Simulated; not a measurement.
# YPd2Si2, PBE: a self-consistent calculation at fixed positions

Program: an electronic-structure code (development build), plane waves with its own PAW datasets. The cell matches entry 1539347 of the Crystallography Open Database, at 0.998 times its volume per atom.

## Input

Lengths are in Å, energies in eV and positions fractional. Keys for the starting density, mixing and convergence are left out.

```yaml
crystal:
  lattice:
    - [-2.06124171, 2.06124171, 4.91799779]
    - [2.06124171, -2.06124171, 4.91799779]
    - [2.06124171, 2.06124171, -4.91799779]
  atoms:
    - { symbol: "Y", position: [0.0, 0.0, 0.0] }
    - { symbol: Pd, position: [0.75, 0.25, 0.5], spin: 1, spin_axis: [-0.94957, -0.27258, 0.15498] }
    - { symbol: Pd, position: [0.25, 0.75, 0.5], spin: 1, spin_axis: [0.32543, -0.1482, 0.93388] }
    - { symbol: Si, position: [0.375, 0.375, 0.0] }
    - { symbol: Si, position: [0.625, 0.625, 0.0] }
kpoints:
  mp_grid: { grid: [5, 5, 6], shift: [0.5, 0.5, 0.0] }
magnetization:
  noncollinear: true
  spin_orbit: false
scf:
  occupations: { method: fermi_dirac }
hamiltonian:
  pseudopotentials: { kind: paw }
  xc: pbe
basis:
  ecutwfc: 420
```

## Result

- Free energy: -19070.6095 eV per cell, -3814.1219 eV per atom (its zero depends on the PAW datasets)
- Energy extrapolated to zero smearing: -19070.5696 eV per cell
- Valence electrons: 55
- k-points at the start of the run: 48
- Spin: spinor wavefunctions, with every site's spin moment under 0.01 μB

Electrons near each atom are the smooth valence density's integral over a sphere (radii in Å: Y 1.40, Pd 1.40, Si 1.40). The spheres may overlap, only waves up to 11 Å⁻¹ are summed, and the values aren't ionic charges.

| Atom | Electrons |
|---|---|
| Y 1 | 8.83 |
| Pd 2 | 17.68 |
| Pd 3 | 17.68 |
| Si 4 | 3.79 |
| Si 5 | 3.79 |

Long-wave Fourier components of the smooth valence density, as its integral over the cell times exp(-iG·r), in electrons:

| h k l | d, Å | Re | Im |
|---|---|---|---|
| 1 1 -1 | 4.918 | -22.3 | 0.00 |
| 0 1 0 | 3.802 | 4.04 | 0.00 |
| 0 1 -1 | 3.802 | 4.04 | 0.00 |
| 1 0 0 | 3.802 | 4.04 | 0.00 |
| 1 0 -1 | 3.802 | 4.04 | 0.00 |
| 0 0 1 | 2.915 | -15.8 | 0.00 |
| 1 -1 0 | 2.915 | -15.8 | 0.00 |
| 1 2 -2 | 2.566 | 5.11 | 0.00 |
| 1 2 -1 | 2.566 | 5.11 | 0.00 |
| 2 1 -2 | 2.566 | 5.11 | 0.00 |
| 2 1 -1 | 2.566 | 5.11 | 0.00 |
| 0 2 -1 | 2.508 | 23.8 | 0.00 |
| 1 1 0 | 2.508 | 23.8 | 0.00 |
| 1 1 -2 | 2.508 | 23.8 | 0.00 |

This state isn't known to be the ground state.
